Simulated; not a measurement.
# GeAg2S4Ba, LDA: a self-consistent calculation at fixed positions

Program: an electronic-structure code (development build), plane waves with its own PAW datasets. The cell is strained, with displaced atoms. It was generated, and needn't be a real material.

## Input

Lengths are in Å, energies in eV and positions fractional. Keys for the starting density, mixing and convergence are left out.

```yaml
crystal:
  lattice:
    - [-3.227586, 3.237264, 3.854135]
    - [3.291575, -3.308583, 3.969375]
    - [3.296894, 3.377891, -3.914876]
  atoms:
    - { symbol: Ge, position: [0.518155, 0.510878, 0.005608] }
    - { symbol: Ag, position: [0.739055, 0.254989, 0.494508] }
    - { symbol: Ag, position: [0.255803, 0.762723, 0.52147] }
    - { symbol: S, position: [0.536014, 0.528899, 0.380124] }
    - { symbol: S, position: [0.467458, 0.850232, 0.005551] }
    - { symbol: S, position: [0.162742, 0.159876, 0.62895] }
    - { symbol: S, position: [0.834828, 0.475047, 0.999386] }
    - { symbol: Ba, position: [0.999383, 0.987014, 0.996481] }
kpoints:
  mp_grid: { grid: [4, 4, 4], shift: [0.0, 0.0, 0.5] }
magnetization:
  spin_polarized: false
scf:
  occupations: { method: fermi_dirac }
  lower_state_search: "off"
hamiltonian:
  pseudopotentials: { kind: paw }
  xc: lda
basis:
  ecutwfc: 420
```

## Result

- Free energy: -28395.3859 eV per cell, -3549.4232 eV per atom (its zero depends on the PAW datasets)
- Energy extrapolated to zero smearing: -28395.3858 eV per cell
- Valence electrons: 86
- k-points at the start of the run: 32
- Spin: not polarised

Electrons near each atom are the smooth valence density's integral over a sphere (radii in Å: Ge 1.40, Ag 1.40, S 1.32, Ba 1.40). The spheres may overlap, only waves up to 11 Å⁻¹ are summed, and the values aren't ionic charges.

| Atom | Electrons |
|---|---|
| Ge 1 | 13.93 |
| Ag 2 | 18.16 |
| Ag 3 | 18.13 |
| S 4 | 5.46 |
| S 5 | 5.52 |
| S 6 | 5.44 |
| S 7 | 5.67 |
| Ba 8 | 7.38 |

Long-wave Fourier components of the smooth valence density, as the integral over the cell of the density times exp(-iG·r), in electrons:

| h k l | d, Å | Re | Im |
|---|---|---|---|
| 0 1 -1 | 5.097 | -7.12 | 1.07 |
| 0 1 0 | 5.080 | -8.42 | 1.25 |
| 1 0 0 | 5.005 | -11.2 | 1.47 |
| 1 0 -1 | 4.997 | -10.4 | 0.76 |
| 0 0 1 | 4.717 | -11.3 | 1.36 |
| 1 -1 0 | 4.618 | -11.2 | -3.97 |
| 1 1 -1 | 3.911 | -19.1 | -1.58 |
| 1 -1 1 | 3.307 | 32.3 | -0.45 |
| 1 -1 -1 | 3.293 | 32.2 | 2.37 |
| 0 2 -1 | 3.022 | 37.8 | 6.19 |
| 1 1 -2 | 3.013 | 37.7 | -7.94 |
| 1 1 0 | 3.009 | 37.2 | -10.8 |
| 2 0 -1 | 2.949 | 36.7 | 8.32 |
| 0 1 -2 | 2.794 | -8.66 | 5.28 |

This state isn't known to be the ground state.
